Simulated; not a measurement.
# Pb2Au2Y2YbBi2Mg2, PBE: a self-consistent calculation at fixed positions

Program: an electronic-structure code (development build), plane waves with its own PAW datasets. The cell is a stack of two films. It was generated, and needn't be a real material.

## Input

Lengths are in Å, energies in eV and positions fractional. Keys for the starting density, mixing and convergence are left out.

```yaml
crystal:
  lattice:
    - [4.755627, 0.080106, 0.0376]
    - [2.308439, -4.108294, 0.124314]
    - [0.126914, -0.41124, 15.332646]
  atoms:
    - { symbol: Pb, position: [0.956832, 0.053062, 0.072241] }
    - { symbol: Pb, position: [0.252493, 0.452329, 0.302358] }
    - { symbol: Au, position: [0.286881, 0.404496, 0.126377] }
    - { symbol: Au, position: [0.661948, 0.71793, 0.357249] }
    - { symbol: "Y", position: [0.603336, 0.663471, 0.186208] }
    - { symbol: "Y", position: [0.959843, 0.040837, 0.4243] }
    - { symbol: Yb, position: [0.474976, 0.94485, 0.571405] }
    - { symbol: Bi, position: [0.102617, 0.67524, 0.677091] }
    - { symbol: Bi, position: [0.861941, 0.299975, 0.940858] }
    - { symbol: Mg, position: [0.112522, 0.604267, 0.864788] }
    - { symbol: Mg, position: [0.817984, 0.291826, 0.743907] }
kpoints:
  mp_grid: { grid: [4, 4, 2], shift: [0.5, 0.5, 0.5] }
magnetization:
  spin_polarized: false
scf:
  occupations: { method: gaussian, width: 0.045 }
  lower_state_search: "off"
hamiltonian:
  pseudopotentials: { kind: paw }
  xc: pbe
basis:
  ecutwfc: 420
```

## Result

- Free energy: -100241.3284 eV per cell, -9112.8480 eV per atom (its zero depends on the PAW datasets)
- Energy extrapolated to zero smearing: -100241.3257 eV per cell
- Valence electrons: 162
- k-points at the start of the run: 16
- Spin: not polarised

Electrons near each atom are the smooth valence density's integral over a sphere (radii in Å: Pb 1.40, Au 1.40, Y 1.40, Yb 1.40, Bi 1.40, Mg 1.40). The spheres may overlap, only waves up to 11 Å⁻¹ are summed, and the values aren't ionic charges.

| Atom | Electrons |
|---|---|
| Pb 1 | 12.61 |
| Pb 2 | 12.30 |
| Au 3 | 18.08 |
| Au 4 | 18.09 |
| Y 5 | 9.13 |
| Y 6 | 8.91 |
| Yb 7 | 22.06 |
| Bi 8 | 13.08 |
| Bi 9 | 13.41 |
| Mg 10 | 8.99 |
| Mg 11 | 8.89 |

Long-wave Fourier components of the smooth valence density, as its integral over the cell times exp(-iG·r), in electrons:

| h k l | d, Å | Re | Im |
|---|---|---|---|
| 0 0 1 | 15.316 | -3.99 | -15.6 |
| 0 0 2 | 7.658 | -2.31 | -12.2 |
| 0 0 3 | 5.105 | 11.5 | -3.15 |
| 1 0 0 | 4.185 | 5.05 | -2.16 |
| 0 1 0 | 4.142 | -10.4 | 7.35 |
| 1 1 0 | 4.063 | -7.54 | 0.21 |
| 0 1 1 | 4.053 | -21.4 | -16.8 |
| 1 0 -1 | 4.048 | 29.1 | -18.9 |
| 1 0 1 | 4.026 | 22.8 | 13.0 |
| 1 1 1 | 3.968 | 25.0 | 19.2 |
| 0 1 -1 | 3.946 | -25.9 | -39.0 |
| 1 1 -1 | 3.888 | 22.1 | 1.52 |
| 0 0 4 | 3.829 | -34.8 | -9.93 |
| 0 1 2 | 3.726 | 29.4 | -22.5 |

This state isn't known to be the ground state.
